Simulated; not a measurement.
# Au2Na2O4H8, PBE: a self-consistent calculation at fixed positions

Program: an electronic-structure code (development build), plane waves with its own PAW datasets. The cell is a known structure type with other elements put in, then strained and with its atoms displaced. It was generated, and needn't be a real material.

## Input

Lengths are in Å, energies in eV and positions fractional. Keys for the starting density, mixing and convergence are left out.

```yaml
crystal:
  lattice:
    - [5.499482, 0.003722, -0.032326]
    - [-2.733681, 5.915077, -0.055135]
    - [-0.994932, -2.906882, 5.833707]
  atoms:
    - { symbol: Au, position: [0.140094, 0.875103, 0.221151] }
    - { symbol: Au, position: [0.849159, 0.123229, 0.7705] }
    - { symbol: Na, position: [0.82305, 0.647579, 0.481914] }
    - { symbol: Na, position: [0.159142, 0.356303, 0.512436] }
    - { symbol: O, position: [0.378509, 0.500999, 0.293113] }
    - { symbol: O, position: [0.640403, 0.498435, 0.723522] }
    - { symbol: O, position: [0.225728, 0.697657, 0.716129] }
    - { symbol: O, position: [0.783939, 0.288557, 0.306851] }
    - { symbol: H, position: [0.389368, 0.866721, 0.754714] }
    - { symbol: H, position: [0.602638, 0.14116, 0.27355] }
    - { symbol: H, position: [0.2186, 0.750088, 0.847431] }
    - { symbol: H, position: [0.826926, 0.272469, 0.149555] }
    - { symbol: H, position: [0.269585, 0.384582, 0.166978] }
    - { symbol: H, position: [0.736054, 0.622473, 0.84658] }
    - { symbol: H, position: [0.351798, 0.626228, 0.27621] }
    - { symbol: H, position: [0.648401, 0.378051, 0.717033] }
kpoints:
  mp_grid: { grid: [4, 4, 3], shift: [0.5, 0.0, 0.0] }
magnetization:
  spin_polarized: false
scf:
  occupations: { method: fermi_dirac, width: 0.0992 }
  lower_state_search: "off"
hamiltonian:
  pseudopotentials: { kind: paw }
  xc: pbe
basis:
  ecutwfc: 420
```

## Result

- Free energy: -31665.4297 eV per cell, -1979.0894 eV per atom (its zero depends on the PAW datasets)
- Energy extrapolated to zero smearing: -31665.4297 eV per cell
- Valence electrons: 88
- k-points at the start of the run: 24
- Spin: not polarised

Electrons near each atom are the smooth valence density's integral over a sphere (radii in Å: Au 1.40, Na 1.40, O 0.95, H 0.66). The spheres may overlap, only waves up to 11 Å⁻¹ are summed, and the values aren't ionic charges.

| Atom | Electrons |
|---|---|
| Au 1 | 17.81 |
| Au 2 | 17.80 |
| Na 3 | 8.62 |
| Na 4 | 8.81 |
| O 5 | 6.23 |
| O 6 | 6.35 |
| O 7 | 6.15 |
| O 8 | 5.95 |
| H 9 | 0.99 |
| H 10 | 1.04 |
| H 11 | 1.52 |
| H 12 | 0.81 |
| H 13 | 1.59 |
| H 14 | 1.60 |
| H 15 | 1.17 |
| H 16 | 1.66 |

Long-wave Fourier components of the smooth valence density, as its integral over the cell times exp(-iG·r), in electrons:

| h k l | d, Å | Re | Im |
|---|---|---|---|
| 0 0 1 | 5.792 | -15.2 | 0.20 |
| 0 1 -1 | 5.276 | 4.52 | 1.59 |
| 0 1 0 | 5.263 | -2.22 | 0.11 |
| 1 -1 0 | 4.973 | -3.23 | 0.68 |
| 1 0 0 | 4.673 | 19.5 | 1.35 |
| 1 0 -1 | 4.493 | 17.4 | -0.58 |
| 1 -1 1 | 3.883 | -25.7 | -3.03 |
| 1 -1 -1 | 3.672 | 15.2 | 0.06 |
| 0 1 -2 | 3.238 | -20.3 | 1.50 |
| 0 1 1 | 3.229 | 21.8 | 0.96 |
| 1 1 -1 | 3.209 | 12.9 | 0.34 |
| 1 0 1 | 3.136 | -19.3 | -1.82 |
| 1 -2 1 | 3.113 | -22.1 | 2.77 |
| 1 -2 0 | 3.053 | -35.5 | -1.43 |

This state isn't known to be the ground state.
